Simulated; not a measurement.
# Se8Dy4Cu2K2, BLYP: a self-consistent calculation at fixed positions

Program: an electronic-structure code (development build), plane waves with its own PAW datasets. The cell is a known structure type with other elements put in, at an estimated volume. It was generated, and needn't be a real material.

## Input

Lengths are in Å, energies in eV and positions fractional. Keys for the starting density, mixing and convergence are left out.

```yaml
crystal:
  lattice:
    - [4.079342, 0.0, 0.0]
    - [2.039671, -6.896482, 0.0]
    - [0.0, 0.0, -14.196908]
  atoms:
    - { symbol: Se, position: [0.4365, 0.127, 0.75] }
    - { symbol: Se, position: [0.5635, 0.873, 0.25] }
    - { symbol: Se, position: [0.0, 0.0, 0.0] }
    - { symbol: Se, position: [0.0, 0.0, 0.5] }
    - { symbol: Se, position: [0.734, 0.532, 0.8887] }
    - { symbol: Se, position: [0.266, 0.468, 0.3887] }
    - { symbol: Se, position: [0.266, 0.468, 0.1113] }
    - { symbol: Se, position: [0.734, 0.532, 0.6113] }
    - { symbol: Dy, position: [0.63424, 0.73152, 0.06436] }
    - { symbol: Dy, position: [0.36576, 0.26848, 0.56436] }
    - { symbol: Dy, position: [0.36576, 0.26848, 0.93564] }
    - { symbol: Dy, position: [0.63424, 0.73152, 0.43564] }
    - { symbol: Cu, position: [0.8397, 0.3206, 0.75] }
    - { symbol: Cu, position: [0.1603, 0.6794, 0.25] }
    - { symbol: K, position: [0.1129, 0.7742, 0.75] }
    - { symbol: K, position: [0.8871, 0.2258, 0.25] }
kpoints:
  mp_grid: { grid: [5, 3, 2], shift: [0.5, 0.0, 0.0] }
magnetization:
  spin_polarized: false
scf:
  occupations: { method: fermi_dirac }
  lower_state_search: "off"
hamiltonian:
  pseudopotentials: { kind: paw }
  xc: blyp
basis:
  ecutwfc: 420
```

## Result

- Free energy: -102715.4244 eV per cell, -6419.7140 eV per atom (its zero depends on the PAW datasets)
- Energy extrapolated to zero smearing: -102714.1779 eV per cell
- Valence electrons: 264
- k-points at the start of the run: 16
- Spin: not polarised

Electrons near each atom are the smooth valence density's integral over a sphere (radii in Å: Se 1.40, Dy 1.40, Cu 1.40, K 1.40). The spheres may overlap, only waves up to 11 Å⁻¹ are summed, and the values aren't ionic charges.

| Atom | Electrons |
|---|---|
| Se 1 | 15.18 |
| Se 2 | 15.18 |
| Se 3 | 15.12 |
| Se 4 | 15.12 |
| Se 5 | 15.19 |
| Se 6 | 15.19 |
| Se 7 | 15.19 |
| Se 8 | 15.19 |
| Dy 9 | 17.88 |
| Dy 10 | 17.88 |
| Dy 11 | 17.88 |
| Dy 12 | 17.88 |
| Cu 13 | 18.62 |
| Cu 14 | 18.62 |
| K 15 | 7.89 |
| K 16 | 7.89 |

Long-wave Fourier components of the smooth valence density, as its integral over the cell times exp(-iG·r), in electrons:

| h k l | d, Å | Re | Im |
|---|---|---|---|
| 0 0 2 | 7.098 | 8.28 | 0.00 |
| 0 1 0 | 6.896 | -29.0 | 0.00 |
| 0 1 1 | 6.203 | 57.5 | 0.00 |
| 0 1 -1 | 6.203 | -57.5 | 0.00 |
| 0 1 2 | 4.946 | 6.35 | 0.00 |
| 0 1 -2 | 4.946 | 6.35 | 0.00 |
| 1 0 0 | 3.912 | -15.8 | 0.00 |
| 1 1 0 | 3.912 | -15.8 | 0.00 |
| 0 1 3 | 3.902 | 11.3 | 0.00 |
| 0 1 -3 | 3.902 | -11.3 | 0.00 |
| 1 0 1 | 3.771 | -24.1 | 0.00 |
| 1 0 -1 | 3.771 | 24.1 | 0.00 |
| 1 1 1 | 3.771 | 24.1 | 0.00 |
| 1 1 -1 | 3.771 | -24.1 | 0.00 |

This state isn't known to be the ground state.
